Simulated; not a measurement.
# S4H2Cr2, r2SCAN: a self-consistent calculation at fixed positions

Program: an electronic-structure code (development build), plane waves with its own PAW datasets. The cell is a known structure type with other elements put in, at an estimated volume. It was generated, and needn't be a real material.

## Input

Lengths are in Å, energies in eV and positions fractional. Keys for the starting density, mixing and convergence are left out.

```yaml
crystal:
  lattice:
    - [5.82552928, 0.0, 0.0]
    - [0.0, 5.17877961, 0.0]
    - [0.0, 0.0, 3.54217947]
  atoms:
    - { symbol: S, position: [0.616, 0.991, 0.0] }
    - { symbol: S, position: [0.116, 0.009, 0.5] }
    - { symbol: H, position: [0.492, 0.178, 0.0] }
    - { symbol: H, position: [0.992, 0.822, 0.5] }
    - { symbol: Cr, position: [0.0, 0.25, 0.0] }
    - { symbol: Cr, position: [0.5, 0.75, 0.5] }
    - { symbol: S, position: [0.306, 0.486, 0.0] }
    - { symbol: S, position: [0.806, 0.514, 0.5] }
kpoints:
  mp_grid: { grid: [3, 4, 5], shift: [0.5, 0.0, 0.5] }
magnetization:
  spin_polarized: true
scf:
  occupations: { method: fermi_dirac }
hamiltonian:
  pseudopotentials: { kind: paw }
  xc: r2scan
basis:
  ecutwfc: 500
```

## Result

- Free energy: -10423.9044 eV per cell, -1302.9881 eV per atom (its zero depends on the PAW datasets)
- Energy extrapolated to zero smearing: -10423.9025 eV per cell
- Valence electrons: 54
- k-points at the start of the run: 31 (the crystal's symmetry wasn't imposed)
- Spin: collinear
- Total spin moment of the cell: about 0.0 μB

Electrons near each atom are the smooth valence density's integral over a sphere (radii in Å: S 1.32, H 0.66, Cr 1.40). The spheres may overlap, only waves up to 11 Å⁻¹ are summed, and the values aren't ionic charges. The spin moments are the program's own, from other spheres that don't overlap.

| Atom | Electrons | Spin moment, μB |
|---|---|---|
| S 1 | 5.89 | 0.00 |
| S 2 | 5.89 | 0.00 |
| H 3 | 0.93 | -0.01 |
| H 4 | 0.93 | 0.01 |
| Cr 5 | 13.63 | 2.36 |
| Cr 6 | 13.63 | -2.36 |
| S 7 | 5.52 | 0.00 |
| S 8 | 5.52 | 0.00 |

Long-wave Fourier components of the smooth valence density, as its integral over the cell times exp(-iG·r), in electrons:

| h k l | d, Å | Re | Im |
|---|---|---|---|
| 0 1 0 | 5.179 | 0.57 | 0.00 |
| 1 1 0 | 3.870 | -0.94 | -20.2 |
| 1 -1 0 | 3.870 | 0.94 | 20.2 |
| 1 0 1 | 3.027 | 11.7 | -1.65 |
| 1 0 -1 | 3.027 | 11.7 | -1.65 |
| 0 1 1 | 2.924 | 0.00 | -19.7 |
| 0 1 -1 | 2.924 | 0.00 | -19.7 |
| 2 0 0 | 2.913 | 16.3 | -1.69 |
| 1 1 1 | 2.613 | -2.16 | 6.39 |
| 1 1 -1 | 2.613 | -2.16 | 6.39 |
| 1 -1 1 | 2.613 | -2.16 | 6.39 |
| 1 -1 -1 | 2.613 | -2.16 | 6.39 |
| 0 2 0 | 2.589 | -9.61 | 0.00 |
| 2 1 0 | 2.539 | 3.82 | -6.09 |

This state isn't known to be the ground state.
